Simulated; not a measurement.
# SmCuGa3, PBE: a self-consistent calculation at fixed positions

Program: an electronic-structure code (development build), plane waves with its own PAW datasets. The cell is strained, with displaced atoms. It was generated, and needn't be a real material.

## Input

Lengths are in Å, energies in eV and positions fractional. Keys for the starting density, mixing and convergence are left out.

```yaml
crystal:
  lattice:
    - [0.080718, 4.100417, 0.056803]
    - [4.170473, 0.080718, 0.105153]
    - [1.99166, 2.018216, -4.966045]
  atoms:
    - { symbol: Sm, position: [0.113392, 0.170727, 0.726317] }
    - { symbol: Cu, position: [0.530963, 0.547986, 0.950897] }
    - { symbol: Ga, position: [0.875792, 0.390851, 0.14735] }
    - { symbol: Ga, position: [0.411601, 0.941714, 0.158719] }
    - { symbol: Ga, position: [0.765604, 0.775088, 0.507807] }
kpoints:
  mp_grid: { grid: [5, 5, 4], shift: [0.0, 0.0, 0.5] }
magnetization:
  spin_polarized: true
scf:
  occupations: { method: cold, width: 0.0152 }
hamiltonian:
  pseudopotentials: { kind: paw }
  xc: pbe
basis:
  ecutwfc: 420
```

## Result

- Free energy: -26219.4214 eV per cell, -5243.8843 eV per atom (its zero depends on the PAW datasets)
- Energy extrapolated to zero smearing: -26219.4214 eV per cell
- Valence electrons: 74
- k-points at the start of the run: 50
- Spin: collinear
- Total spin moment of the cell: about 5.7 μB

Electrons near each atom are the smooth valence density's integral over a sphere (radii in Å: Sm 1.40, Cu 1.40, Ga 1.40). The spheres may overlap, only waves up to 11 Å⁻¹ are summed, and the values aren't ionic charges. The spin moments are the program's own, from other spheres that don't overlap.

| Atom | Electrons | Spin moment, μB |
|---|---|---|
| Sm 1 | 13.86 | 5.44 |
| Cu 2 | 19.28 | 0.01 |
| Ga 3 | 12.51 | 0.00 |
| Ga 4 | 12.28 | 0.00 |
| Ga 5 | 12.24 | 0.00 |

Long-wave Fourier components of the smooth valence density, as its integral over the cell times exp(-iG·r), in electrons:

| h k l | d, Å | Re | Im |
|---|---|---|---|
| 0 0 1 | 5.041 | 16.1 | -0.22 |
| 0 1 0 | 3.920 | -6.96 | 2.63 |
| 1 0 0 | 3.831 | -8.04 | 8.13 |
| 0 1 1 | 3.781 | -11.3 | -7.31 |
| 1 0 1 | 3.761 | -10.8 | -0.08 |
| 1 1 1 | 2.977 | 14.7 | -10.0 |
| 1 -1 0 | 2.866 | 13.2 | 2.45 |
| 0 1 -1 | 2.683 | -17.4 | -3.44 |
| 1 0 -1 | 2.633 | -19.4 | -6.85 |
| 1 1 0 | 2.629 | -3.71 | -26.8 |
| 1 0 2 | 2.565 | -14.5 | 6.58 |
| 0 1 2 | 2.552 | -19.6 | 8.27 |
| 0 0 2 | 2.520 | 6.52 | -10.5 |
| 1 -1 1 | 2.510 | -10.6 | 23.4 |

This state isn't known to be the ground state. An open f shell has many self-consistent states, and a run often ends in a higher one.
